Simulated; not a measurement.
# PdO2Ag2, PBE +U: a self-consistent calculation at fixed positions

Program: an electronic-structure code (development build), plane waves with its own PAW datasets. The cell is strained, with displaced atoms. It was generated, and needn't be a real material.

## Input

Lengths are in Å, energies in eV and positions fractional. Keys for the starting density, mixing and convergence are left out.

```yaml
crystal:
  lattice:
    - [0.02993, 3.029814, -0.027146]
    - [4.609636, 0.045325, 0.045739]
    - [2.270091, 1.58223, -5.162869]
  atoms:
    - { symbol: Pd, position: [0.996504, 0.992141, 0.985442] }
    - { symbol: O, position: [0.450804, 0.857355, 0.268527] }
    - { symbol: O, position: [0.605884, 0.132235, 0.710867] }
    - { symbol: Ag, position: [0.328286, 0.408298, 0.248532] }
    - { symbol: Ag, position: [0.74887, 0.668815, 0.648598] }
kpoints:
  mp_grid: { grid: [6, 4, 4], shift: [0.0, 0.0, 0.5] }
magnetization:
  spin_polarized: true
scf:
  occupations: { method: gaussian, width: 0.2009 }
hamiltonian:
  pseudopotentials: { kind: paw }
  xc: pbe
  hubbard:
    projectors: all-electron-ortho-atomic
    sites:
      - { species: Pd, l: d, u_eff: 3.79 }
      - { species: O, l: p, u_eff: 0.0 }
    v: [{ species: [Pd, O], l: [d, p], v: 1.32, r_cut: 2.27 }]
basis:
  ecutwfc: 420
```

## Result

- Free energy: -23283.2783 eV per cell, -4656.6557 eV per atom (its zero depends on the PAW datasets)
- Energy extrapolated to zero smearing: -23283.2735 eV per cell
- Valence electrons: 68
- k-points at the start of the run: 48
- Spin: collinear, with every site's spin moment under 0.01 μB

Electrons near each atom are the smooth valence density's integral over a sphere (radii in Å: Pd 1.40, O 0.95, Ag 1.40). The spheres may overlap, only waves up to 11 Å⁻¹ are summed, and the values aren't ionic charges.

| Atom | Electrons |
|---|---|
| Pd 1 | 17.60 |
| O 2 | 5.61 |
| O 3 | 5.53 |
| Ag 4 | 17.95 |
| Ag 5 | 17.91 |

Long-wave Fourier components of the smooth valence density, as its integral over the cell times exp(-iG·r), in electrons:

| h k l | d, Å | Re | Im |
|---|---|---|---|
| 0 0 1 | 5.171 | 3.73 | -1.90 |
| 0 1 0 | 4.241 | 0.63 | 5.93 |
| 0 1 1 | 4.179 | 5.78 | 1.43 |
| 1 0 1 | 2.921 | -12.1 | -0.12 |
| 1 0 0 | 2.893 | -2.08 | 3.08 |
| 0 1 -1 | 2.787 | 21.9 | -11.8 |
| 0 1 2 | 2.735 | 24.5 | 10.4 |
| 0 0 2 | 2.585 | -11.7 | -10.0 |
| 1 1 1 | 2.555 | 24.0 | -1.23 |
| 1 -1 0 | 2.508 | 22.0 | 1.21 |
| 0 2 1 | 2.304 | 34.8 | -0.59 |
| 1 0 2 | 2.296 | 29.9 | 7.52 |
| 1 1 2 | 2.294 | 11.4 | 2.01 |
| 1 1 0 | 2.287 | -2.05 | 5.82 |

This state isn't known to be the ground state.
